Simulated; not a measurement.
# Cu2Ru2Se4, r2SCAN: a self-consistent calculation at fixed positions

Program: an electronic-structure code (development build), plane waves with its own PAW datasets. The cell is a known structure type with other elements put in, then strained and with its atoms displaced. It was generated, and needn't be a real material.

## Input

Lengths are in Å, energies in eV and positions fractional. Keys for the starting density, mixing and convergence are left out.

```yaml
crystal:
  lattice:
    - [2.7e-05, 5.655853, -0.008963]
    - [5.647111, 2.7e-05, 0.003902]
    - [2.81974, 2.836734, -5.552997]
  atoms:
    - { symbol: Cu, position: [0.024528, 0.04462, 0.975396] }
    - { symbol: Cu, position: [0.819852, 0.272691, 0.513751] }
    - { symbol: Ru, position: [0.514364, 0.507037, 0.984717] }
    - { symbol: Ru, position: [0.221534, 0.72297, 0.517026] }
    - { symbol: Se, position: [0.376115, 0.38211, 0.766357] }
    - { symbol: Se, position: [0.629218, 0.084335, 0.252915] }
    - { symbol: Se, position: [0.846826, 0.850292, 0.78647] }
    - { symbol: Se, position: [0.134288, 0.603983, 0.25141] }
kpoints:
  mp_grid: { grid: [4, 4, 3], shift: [0.5, 0.5, 0.5] }
magnetization:
  spin_polarized: false
scf:
  occupations: { method: fermi_dirac }
  lower_state_search: "off"
hamiltonian:
  pseudopotentials: { kind: paw }
  xc: r2scan
basis:
  ecutwfc: 500
```

## Result

- Free energy: -46955.6696 eV per cell, -5869.4587 eV per atom (its zero depends on the PAW datasets)
- Energy extrapolated to zero smearing: -46955.5775 eV per cell
- Valence electrons: 134
- k-points at the start of the run: 24
- Spin: not polarised

Electrons near each atom are the smooth valence density's integral over a sphere (radii in Å: Cu 1.40, Ru 1.40, Se 1.40). The spheres may overlap, only waves up to 11 Å⁻¹ are summed, and the values aren't ionic charges.

| Atom | Electrons |
|---|---|
| Cu 1 | 18.60 |
| Cu 2 | 18.62 |
| Ru 3 | 15.35 |
| Ru 4 | 15.06 |
| Se 5 | 15.37 |
| Se 6 | 14.99 |
| Se 7 | 15.36 |
| Se 8 | 15.39 |

Long-wave Fourier components of the smooth valence density, as its integral over the cell times exp(-iG·r), in electrons:

| h k l | d, Å | Re | Im |
|---|---|---|---|
| 0 0 1 | 5.550 | 4.11 | 6.43 |
| 1 0 1 | 5.046 | -6.36 | -1.98 |
| 0 1 0 | 5.036 | -2.47 | -4.86 |
| 1 0 0 | 5.033 | 11.1 | 2.42 |
| 0 1 1 | 5.030 | 8.98 | -0.84 |
| 1 1 1 | 3.996 | 3.14 | 6.36 |
| 1 -1 0 | 3.996 | 1.26 | 12.8 |
| 1 -1 1 | 3.248 | 57.6 | 42.7 |
| 1 1 2 | 3.245 | 44.8 | -55.1 |
| 1 1 0 | 3.241 | 39.4 | 32.0 |
| 1 -1 -1 | 3.238 | 49.4 | -48.3 |
| 1 0 2 | 3.101 | 12.6 | 4.18 |
| 0 1 -1 | 3.097 | 7.87 | 4.27 |
| 0 1 2 | 3.093 | -0.09 | -5.71 |

This state isn't known to be the ground state.
